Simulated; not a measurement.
# Sr2N2S2B, PBE: a self-consistent calculation at fixed positions

Program: an electronic-structure code (development build), plane waves with its own PAW datasets. The cell is a crystal's, with a point defect. It was generated, and needn't be a real material.

## Input

Lengths are in Å, energies in eV and positions fractional. Keys for the starting density, mixing and convergence are left out.

```yaml
crystal:
  lattice:
    - [4.041845, 0.025722, 0.045365]
    - [0.025722, 3.980666, -0.021384]
    - [0.0877, -0.041339, 7.995318]
  atoms:
    - { symbol: Sr, position: [0.009374, 0.487429, 0.192901] }
    - { symbol: Sr, position: [0.514952, 0.990762, 0.801027] }
    - { symbol: "N", position: [0.018784, 0.013553, 0.997601] }
    - { symbol: "N", position: [0.521009, 0.508025, 0.987674] }
    - { symbol: S, position: [0.066122, 0.501786, 0.707059] }
    - { symbol: S, position: [0.511976, 0.042425, 0.294021] }
    - { symbol: B, position: [0.44673, 0.503797, 0.491331] }
kpoints:
  mp_grid: { grid: [5, 5, 3], shift: [0.0, 0.5, 0.0] }
magnetization:
  spin_polarized: false
scf:
  occupations: { method: fermi_dirac }
  lower_state_search: "off"
hamiltonian:
  pseudopotentials: { kind: paw }
  xc: pbe
total_charge: 1
basis:
  ecutwfc: 420
```

## Result

- Free energy: -9818.7720 eV per cell, -1402.6817 eV per atom (its zero depends on the PAW datasets)
- Energy extrapolated to zero smearing: -9818.6952 eV per cell
- Valence electrons: 44
- k-points at the start of the run: 38
- Spin: not polarised

Electrons near each atom are the smooth valence density's integral over a sphere (radii in Å: Sr 1.40, N 1.02, S 1.32, B 1.15). The spheres may overlap, only waves up to 11 Å⁻¹ are summed, and the values aren't ionic charges.

| Atom | Electrons |
|---|---|
| Sr 1 | 8.15 |
| Sr 2 | 8.17 |
| N 3 | 4.32 |
| N 4 | 4.33 |
| S 5 | 5.06 |
| S 6 | 5.03 |
| B 7 | 2.00 |

Long-wave Fourier components of the smooth valence density, as its integral over the cell times exp(-iG·r), in electrons:

| h k l | d, Å | Re | Im |
|---|---|---|---|
| 0 0 1 | 7.994 | 9.86 | 0.44 |
| 1 0 0 | 4.041 | -1.86 | -1.58 |
| 0 0 2 | 3.997 | -6.38 | 0.59 |
| 0 1 0 | 3.980 | -1.74 | -1.19 |
| 1 0 1 | 3.639 | 2.43 | -3.78 |
| 0 1 -1 | 3.578 | 2.94 | -4.14 |
| 1 0 -1 | 3.574 | 0.97 | 5.51 |
| 0 1 1 | 3.548 | -0.37 | 4.13 |
| 1 0 2 | 2.874 | -1.67 | -8.17 |
| 1 1 0 | 2.854 | -5.78 | 0.94 |
| 0 1 -2 | 2.836 | -1.09 | -6.85 |
| 1 -1 0 | 2.817 | -5.54 | 1.71 |
| 1 0 -2 | 2.810 | 0.45 | 8.46 |
| 0 1 2 | 2.805 | -1.19 | 7.71 |

This state isn't known to be the ground state.
